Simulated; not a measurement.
# Sr4Ru4As6, a composed functional: a self-consistent calculation at fixed positions

Program: an electronic-structure code (development build), plane waves with its own PAW datasets. The cell is a known structure type with other elements put in, then strained and with its atoms displaced. It was generated, and needn't be a real material.

## Input

Lengths are in Å, energies in eV and positions fractional. Keys for the starting density, mixing and convergence are left out.

```yaml
crystal:
  lattice:
    - [-0.027677, 4.381635, 0.022556]
    - [7.833262, -2.243291, -0.023927]
    - [-0.995625, 2.146656, -9.729205]
  atoms:
    - { symbol: Sr, position: [0.281702, 0.867668, 0.346138] }
    - { symbol: Sr, position: [0.721583, 0.124213, 0.661637] }
    - { symbol: Sr, position: [0.390091, 0.718356, 0.955249] }
    - { symbol: Sr, position: [0.608015, 0.265495, 0.047802] }
    - { symbol: Ru, position: [0.041384, 0.765006, 0.686272] }
    - { symbol: Ru, position: [0.96295, 0.237443, 0.313034] }
    - { symbol: Ru, position: [0.400738, 0.46776, 0.644772] }
    - { symbol: Ru, position: [0.571588, 0.517427, 0.345129] }
    - { symbol: As, position: [0.062619, 0.026352, 0.877052] }
    - { symbol: As, position: [0.909618, 0.963652, 0.123962] }
    - { symbol: As, position: [0.143214, 0.50425, 0.200858] }
    - { symbol: As, position: [0.857968, 0.477708, 0.790867] }
    - { symbol: As, position: [0.387807, 0.236538, 0.448613] }
    - { symbol: As, position: [0.603483, 0.757796, 0.532565] }
kpoints:
  mp_grid: { grid: [4, 3, 2], shift: [0.5, 0.5, 0.0] }
magnetization:
  spin_polarized: false
scf:
  occupations: { method: fermi_dirac }
  lower_state_search: "off"
hamiltonian:
  pseudopotentials: { kind: paw }
  xc: { exchange: { pbe: 0.16, rpbe: 0.84 }, correlation: lyp }
basis:
  ecutwfc: 420
```

## Result

- Free energy: -66898.4498 eV per cell, -4778.4607 eV per atom (its zero depends on the PAW datasets)
- Energy extrapolated to zero smearing: -66898.2473 eV per cell
- Valence electrons: 194
- k-points at the start of the run: 12
- Spin: not polarised

Electrons near each atom are the smooth valence density's integral over a sphere (radii in Å: Sr 1.40, Ru 1.40, As 1.40). The spheres may overlap, only waves up to 11 Å⁻¹ are summed, and the values aren't ionic charges.

| Atom | Electrons |
|---|---|
| Sr 1 | 8.13 |
| Sr 2 | 8.12 |
| Sr 3 | 8.06 |
| Sr 4 | 8.08 |
| Ru 5 | 14.96 |
| Ru 6 | 15.06 |
| Ru 7 | 15.00 |
| Ru 8 | 15.06 |
| As 9 | 14.13 |
| As 10 | 14.11 |
| As 11 | 14.28 |
| As 12 | 14.22 |
| As 13 | 14.33 |
| As 14 | 14.26 |

Long-wave Fourier components of the smooth valence density, as its integral over the cell times exp(-iG·r), in electrons:

| h k l | d, Å | Re | Im |
|---|---|---|---|
| 0 0 1 | 9.742 | -21.4 | -2.01 |
| 0 1 0 | 7.781 | -15.7 | -1.88 |
| 0 1 -1 | 6.395 | 35.4 | -0.72 |
| 0 1 1 | 5.806 | -1.49 | 0.93 |
| 0 0 2 | 4.871 | -19.5 | 0.91 |
| 0 1 -2 | 4.325 | 6.84 | 1.81 |
| 1 -1 1 | 4.151 | 8.79 | -1.64 |
| 1 0 0 | 4.139 | 8.16 | -0.89 |
| 1 -1 0 | 4.122 | 21.8 | 4.03 |
| 1 0 1 | 4.077 | 25.3 | 5.84 |
| 0 1 2 | 3.957 | 38.3 | 4.53 |
| 0 2 0 | 3.890 | 8.46 | 4.41 |
| 0 2 -1 | 3.743 | 26.0 | -1.73 |
| 1 0 -1 | 3.588 | 36.8 | -0.33 |

This state isn't known to be the ground state.
